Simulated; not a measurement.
# BSe, a composed functional: a self-consistent calculation at fixed positions

Program: an electronic-structure code (development build), plane waves with its own PAW datasets. The system is an isolated atom, molecule or cluster in a periodic box.

## Input

Lengths are in Å, energies in eV and positions fractional. Keys for the starting density, mixing and convergence are left out.

```yaml
crystal:
  lattice:
    - [8.972731, 0.0, 0.0]
    - [0.0, 8.972731, 0.0]
    - [0.0, 0.0, 8.972731]
  atoms:
    - { symbol: B, position: [0.5, 0.5, 0.392783541], spin: 0.5 }
    - { symbol: Se, position: [0.5, 0.5, 0.607216459], spin: 0.5 }
kpoints:
  mp_grid: { grid: [1, 1, 1], shift: [0, 0, 0] }
magnetization:
  spin_polarized: true
scf:
  occupations: { method: fermi_dirac }
hamiltonian:
  pseudopotentials: { kind: paw }
  xc:
    exchange: pbe
    correlation: pbe
    exx: { coeff: 0.495, omega: 0.14 }
basis:
  ecutwfc: 420
```

## Result

- Free energy: -5624.0530 eV per cell, -2812.0265 eV per atom (its zero depends on the PAW datasets)
- Energy extrapolated to zero smearing: -5624.0530 eV per cell
- Valence electrons: 19
- k-points at the start of the run: 1
- Spin: collinear
- Total spin moment of the cell: about 1.0 μB

Electrons near each atom are the smooth valence density's integral over a sphere (radii in Å: B 1.15, Se 1.40). The spheres may overlap, only waves up to 11 Å⁻¹ are summed, and the values aren't ionic charges. The spin moments are the program's own, from other spheres that don't overlap.

| Atom | Electrons | Spin moment, μB |
|---|---|---|
| B 1 | 2.20 | 0.40 |
| Se 2 | 14.96 | 0.03 |

Long-wave Fourier components of the smooth valence density, as its integral over the cell times exp(-iG·r), in electrons:

| h k l | d, Å | Re | Im |
|---|---|---|---|
| 0 0 1 | 8.973 | -14.1 | 7.98 |
| 0 1 0 | 8.973 | -17.8 | 0.00 |
| 1 0 0 | 8.973 | -17.8 | 0.00 |
| 0 1 1 | 6.345 | 13.3 | -7.64 |
| 0 1 -1 | 6.345 | 13.3 | 7.64 |
| 1 0 1 | 6.345 | 13.3 | -7.64 |
| 1 0 -1 | 6.345 | 13.3 | 7.64 |
| 1 1 0 | 6.345 | 16.8 | 0.00 |
| 1 -1 0 | 6.345 | 16.8 | 0.00 |
| 1 1 1 | 5.180 | -12.5 | 7.33 |
| 1 1 -1 | 5.180 | -12.5 | -7.33 |
| 1 -1 1 | 5.180 | -12.5 | 7.33 |
| 1 -1 -1 | 5.180 | -12.5 | -7.33 |
| 0 0 2 | 4.486 | 3.66 | -11.2 |

This state isn't known to be the ground state.
